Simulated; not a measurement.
# Yb4Rh4Pb4, PBEsol: a self-consistent calculation at fixed positions

Program: an electronic-structure code (development build), plane waves with its own PAW datasets. The cell is a known structure type with other elements put in, then strained and with its atoms displaced. It was generated, and needn't be a real material.

## Input

Lengths are in Å, energies in eV and positions fractional. Keys for the starting density, mixing and convergence are left out.

```yaml
crystal:
  lattice:
    - [7.542812, -0.125677, -0.027789]
    - [-0.075109, 4.262928, 0.049592]
    - [-0.034049, 0.101675, 8.870134]
  atoms:
    - { symbol: Yb, position: [0.042333, 0.26612, 0.829486] }
    - { symbol: Yb, position: [0.458531, 0.75044, 0.324879] }
    - { symbol: Yb, position: [0.514448, 0.296881, 0.68219] }
    - { symbol: Yb, position: [0.972806, 0.726107, 0.155456] }
    - { symbol: Rh, position: [0.750721, 0.229897, 0.361131] }
    - { symbol: Rh, position: [0.73639, 0.771975, 0.872362] }
    - { symbol: Rh, position: [0.231578, 0.268837, 0.133271] }
    - { symbol: Rh, position: [0.261872, 0.711723, 0.628778] }
    - { symbol: Pb, position: [0.161567, 0.218572, 0.441949] }
    - { symbol: Pb, position: [0.359191, 0.713295, 0.949082] }
    - { symbol: Pb, position: [0.619964, 0.236311, 0.078051] }
    - { symbol: Pb, position: [0.837248, 0.735995, 0.575847] }
kpoints:
  mp_grid: { grid: [3, 4, 2], shift: [0.0, 0.5, 0.5] }
magnetization:
  spin_polarized: false
scf:
  occupations: { method: fermi_dirac }
  lower_state_search: "off"
hamiltonian:
  pseudopotentials: { kind: paw }
  xc: pbesol
basis:
  ecutwfc: 420
```

## Result

- Free energy: -127085.2948 eV per cell, -10590.4412 eV per atom (its zero depends on the PAW datasets)
- Energy extrapolated to zero smearing: -127084.9666 eV per cell
- Valence electrons: 220
- k-points at the start of the run: 12
- Spin: not polarised

Electrons near each atom are the smooth valence density's integral over a sphere (radii in Å: Yb 1.40, Rh 1.40, Pb 1.40). The spheres may overlap, only waves up to 11 Å⁻¹ are summed, and the values aren't ionic charges.

| Atom | Electrons |
|---|---|
| Yb 1 | 22.00 |
| Yb 2 | 22.03 |
| Yb 3 | 22.07 |
| Yb 4 | 22.02 |
| Rh 5 | 16.13 |
| Rh 6 | 16.16 |
| Rh 7 | 16.29 |
| Rh 8 | 16.24 |
| Pb 9 | 12.13 |
| Pb 10 | 12.20 |
| Pb 11 | 12.16 |
| Pb 12 | 12.08 |

Long-wave Fourier components of the smooth valence density, as its integral over the cell times exp(-iG·r), in electrons:

| h k l | d, Å | Re | Im |
|---|---|---|---|
| 0 0 1 | 8.868 | 4.52 | -0.22 |
| 1 0 0 | 7.539 | -4.81 | -6.76 |
| 1 0 -1 | 5.764 | 14.8 | 2.17 |
| 1 0 1 | 5.724 | 15.4 | -0.12 |
| 0 0 2 | 4.434 | -20.0 | -4.64 |
| 0 1 0 | 4.260 | -12.1 | 0.33 |
| 0 1 1 | 3.875 | 11.0 | -6.54 |
| 1 0 -2 | 3.834 | 21.3 | 1.54 |
| 1 0 2 | 3.811 | -13.0 | -3.69 |
| 0 1 -1 | 3.806 | -13.6 | 8.38 |
| 2 0 0 | 3.770 | 7.96 | -0.62 |
| 1 -1 0 | 3.764 | 5.94 | 9.77 |
| 1 1 0 | 3.656 | -2.00 | 4.78 |
| 1 -1 -1 | 3.495 | 11.2 | -10.8 |

This state isn't known to be the ground state.
